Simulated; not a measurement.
# SrO6SbTe, PBE: a self-consistent calculation at fixed positions

Program: an electronic-structure code (development build), plane waves with its own PAW datasets. The cell is a crystal's, with a point defect. It was generated, and needn't be a real material.

## Input

Lengths are in Å, energies in eV and positions fractional. Keys for the starting density, mixing and convergence are left out.

```yaml
crystal:
  lattice:
    - [2.594536, 4.505485, 0.042706]
    - [-2.592359, 4.504228, 0.035216]
    - [0.007991, 0.047992, 5.674209]
  atoms:
    - { symbol: Sr, position: [0.013373, 0.021202, 0.990531] }
    - { symbol: O, position: [0.375994, 0.641499, 0.308663] }
    - { symbol: O, position: [0.001721, 0.343948, 0.324774] }
    - { symbol: O, position: [0.649716, 0.942813, 0.287758] }
    - { symbol: O, position: [0.969863, 0.627177, 0.687912] }
    - { symbol: O, position: [0.612815, 0.395795, 0.667444] }
    - { symbol: O, position: [0.38727, 0.98957, 0.681192] }
    - { symbol: Sb, position: [0.665516, 0.650763, 0.488612] }
    - { symbol: Te, position: [0.295278, 0.370706, 0.49618] }
kpoints:
  mp_grid: { grid: [4, 4, 3], shift: [0.0, 0.0, 0.5] }
magnetization:
  spin_polarized: false
scf:
  occupations: { method: fermi_dirac }
  lower_state_search: "off"
hamiltonian:
  pseudopotentials: { kind: paw }
  xc: pbe
total_charge: -1
basis:
  ecutwfc: 420
```

## Result

- Free energy: -20399.5730 eV per cell, -2266.6192 eV per atom (its zero depends on the PAW datasets)
- Energy extrapolated to zero smearing: -20399.5730 eV per cell
- Valence electrons: 78
- k-points at the start of the run: 26
- Spin: not polarised

Electrons near each atom are the smooth valence density's integral over a sphere (radii in Å: Sr 1.40, O 0.95, Sb 1.40, Te 1.40). The spheres may overlap, only waves up to 11 Å⁻¹ are summed, and the values aren't ionic charges.

| Atom | Electrons |
|---|---|
| Sr 1 | 8.02 |
| O 2 | 5.93 |
| O 3 | 5.94 |
| O 4 | 5.80 |
| O 5 | 5.91 |
| O 6 | 5.96 |
| O 7 | 5.83 |
| Sb 8 | 15.21 |
| Te 9 | 15.24 |

Long-wave Fourier components of the smooth valence density, as its integral over the cell times exp(-iG·r), in electrons:

| h k l | d, Å | Re | Im |
|---|---|---|---|
| 0 0 1 | 5.674 | -31.2 | -1.38 |
| 1 1 0 | 4.504 | -9.21 | -4.40 |
| 1 0 0 | 4.496 | -7.07 | -0.80 |
| 0 1 0 | 4.494 | -12.0 | 2.07 |
| 1 1 1 | 3.558 | 14.6 | 0.62 |
| 1 0 1 | 3.543 | 15.0 | 1.15 |
| 0 1 1 | 3.533 | 21.9 | -1.26 |
| 0 1 -1 | 3.513 | 19.6 | -0.53 |
| 1 0 -1 | 3.505 | 14.3 | 0.62 |
| 1 1 -1 | 3.499 | 16.4 | 0.56 |
| 0 0 2 | 2.837 | 3.38 | 0.49 |
| 2 1 0 | 2.599 | 7.56 | 0.22 |
| 1 2 0 | 2.598 | 5.99 | -2.84 |
| 1 -1 0 | 2.593 | 10.5 | 4.68 |

This state isn't known to be the ground state.
